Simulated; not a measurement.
# BaPbGe3, PBE: a self-consistent calculation at fixed positions

Program: an electronic-structure code (development build), plane waves with its own PAW datasets. The cell is a known structure type with other elements put in, at an estimated volume. It was generated, and needn't be a real material.

## Input

Lengths are in Å, energies in eV and positions fractional. Keys for the starting density, mixing and convergence are left out.

```yaml
crystal:
  lattice:
    - [0.0, 4.796002, 0.0]
    - [4.796002, 0.0, 0.0]
    - [2.398001, 2.398001, -5.377637]
  atoms:
    - { symbol: Ba, position: [0.0, 0.0, 0.0] }
    - { symbol: Pb, position: [0.6479, 0.6479, 0.7042] }
    - { symbol: Ge, position: [0.4004, 0.4004, 0.1992] }
    - { symbol: Ge, position: [0.7537, 0.2537, 0.4926] }
    - { symbol: Ge, position: [0.2537, 0.7537, 0.4926] }
kpoints:
  mp_grid: { grid: [4, 4, 4], shift: [0.0, 0.0, 0.0] }
magnetization:
  spin_polarized: false
scf:
  occupations: { method: fermi_dirac }
  lower_state_search: "off"
hamiltonian:
  pseudopotentials: { kind: paw }
  xc: pbe
basis:
  ecutwfc: 420
```

## Result

- Free energy: -30740.6844 eV per cell, -6148.1369 eV per atom (its zero depends on the PAW datasets)
- Energy extrapolated to zero smearing: -30740.6475 eV per cell
- Valence electrons: 66
- k-points at the start of the run: 13
- Spin: not polarised

Electrons near each atom are the smooth valence density's integral over a sphere (radii in Å: Ba 1.40, Pb 1.40, Ge 1.40). The spheres may overlap, only waves up to 11 Å⁻¹ are summed, and the values aren't ionic charges.

| Atom | Electrons |
|---|---|
| Ba 1 | 7.45 |
| Pb 2 | 12.40 |
| Ge 3 | 12.84 |
| Ge 4 | 12.85 |
| Ge 5 | 12.85 |

Long-wave Fourier components of the smooth valence density, as its integral over the cell times exp(-iG·r), in electrons:

| h k l | d, Å | Re | Im |
|---|---|---|---|
| 0 0 1 | 5.378 | -17.0 | -2.02 |
| 0 1 0 | 4.380 | -9.70 | 1.37 |
| 0 1 1 | 4.380 | -9.70 | -1.37 |
| 1 0 0 | 4.380 | -9.70 | 1.37 |
| 1 0 1 | 4.380 | -9.70 | -1.37 |
| 1 1 1 | 3.391 | 2.23 | 0.00 |
| 1 -1 0 | 3.391 | 2.23 | 0.00 |
| 0 1 2 | 2.872 | 12.6 | 6.49 |
| 0 1 -1 | 2.872 | 12.6 | -6.49 |
| 1 0 2 | 2.872 | 12.6 | 6.49 |
| 1 0 -1 | 2.872 | 12.6 | -6.49 |
| 1 1 0 | 2.869 | 22.8 | 1.19 |
| 1 1 2 | 2.869 | 22.8 | -1.19 |
| 1 -1 1 | 2.869 | 22.8 | -1.19 |

This state isn't known to be the ground state.
